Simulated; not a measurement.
# Sn2Se2, a composed functional: a self-consistent calculation at fixed positions

Program: an electronic-structure code (development build), plane waves with its own PAW datasets. The cell is strained, with displaced atoms. It was generated, and needn't be a real material.

## Input

Lengths are in Å, energies in eV and positions fractional. Keys for the starting density, mixing and convergence are left out.

```yaml
crystal:
  lattice:
    - [4.25201, 0.025634, 0.075987]
    - [2.091197, -5.782836, 0.001635]
    - [-0.076128, -0.026825, -4.273591]
  atoms:
    - { symbol: Sn, position: [0.097886, 0.771259, 0.779] }
    - { symbol: Sn, position: [0.851904, 0.251626, 0.212266] }
    - { symbol: Se, position: [0.311617, 0.324979, 0.771806] }
    - { symbol: Se, position: [0.645269, 0.718874, 0.244916] }
kpoints:
  mp_grid: { grid: [5, 3, 4], shift: [0.0, 0.5, 0.5] }
magnetization:
  spin_polarized: false
scf:
  occupations: { method: methfessel_paxton, width: 0.089 }
  lower_state_search: "off"
hamiltonian:
  pseudopotentials: { kind: paw }
  xc: { exchange: b88, correlation: pbe }
basis:
  ecutwfc: 420
```

## Result

- Free energy: -23050.5348 eV per cell, -5762.6337 eV per atom (its zero depends on the PAW datasets)
- Energy extrapolated to zero smearing: -23050.5348 eV per cell
- Valence electrons: 60
- k-points at the start of the run: 30
- Spin: not polarised

Electrons near each atom are the smooth valence density's integral over a sphere (radii in Å: Sn 1.40, Se 1.40). The spheres may overlap, only waves up to 11 Å⁻¹ are summed, and the values aren't ionic charges.

| Atom | Electrons |
|---|---|
| Sn 1 | 12.11 |
| Sn 2 | 12.07 |
| Se 3 | 15.05 |
| Se 4 | 15.01 |

Long-wave Fourier components of the smooth valence density, as its integral over the cell times exp(-iG·r), in electrons:

| h k l | d, Å | Re | Im |
|---|---|---|---|
| 0 1 0 | 5.795 | -7.75 | 1.19 |
| 0 0 1 | 4.271 | 6.46 | 0.00 |
| 1 0 0 | 4.005 | 1.52 | 0.52 |
| 1 1 0 | 3.975 | -1.97 | 1.29 |
| 0 1 1 | 3.458 | 3.87 | -3.31 |
| 0 1 -1 | 3.418 | -5.13 | 0.18 |
| 1 0 -1 | 2.978 | -27.9 | -4.80 |
| 1 1 -1 | 2.953 | 28.0 | 1.51 |
| 0 2 0 | 2.897 | -31.4 | 6.79 |
| 1 -1 0 | 2.876 | 10.2 | 3.30 |
| 1 1 1 | 2.869 | -24.9 | 0.07 |
| 1 0 1 | 2.868 | 30.1 | 3.82 |
| 1 2 0 | 2.842 | 9.78 | -2.87 |
| 1 -1 -1 | 2.423 | -13.2 | -2.95 |

This state isn't known to be the ground state.
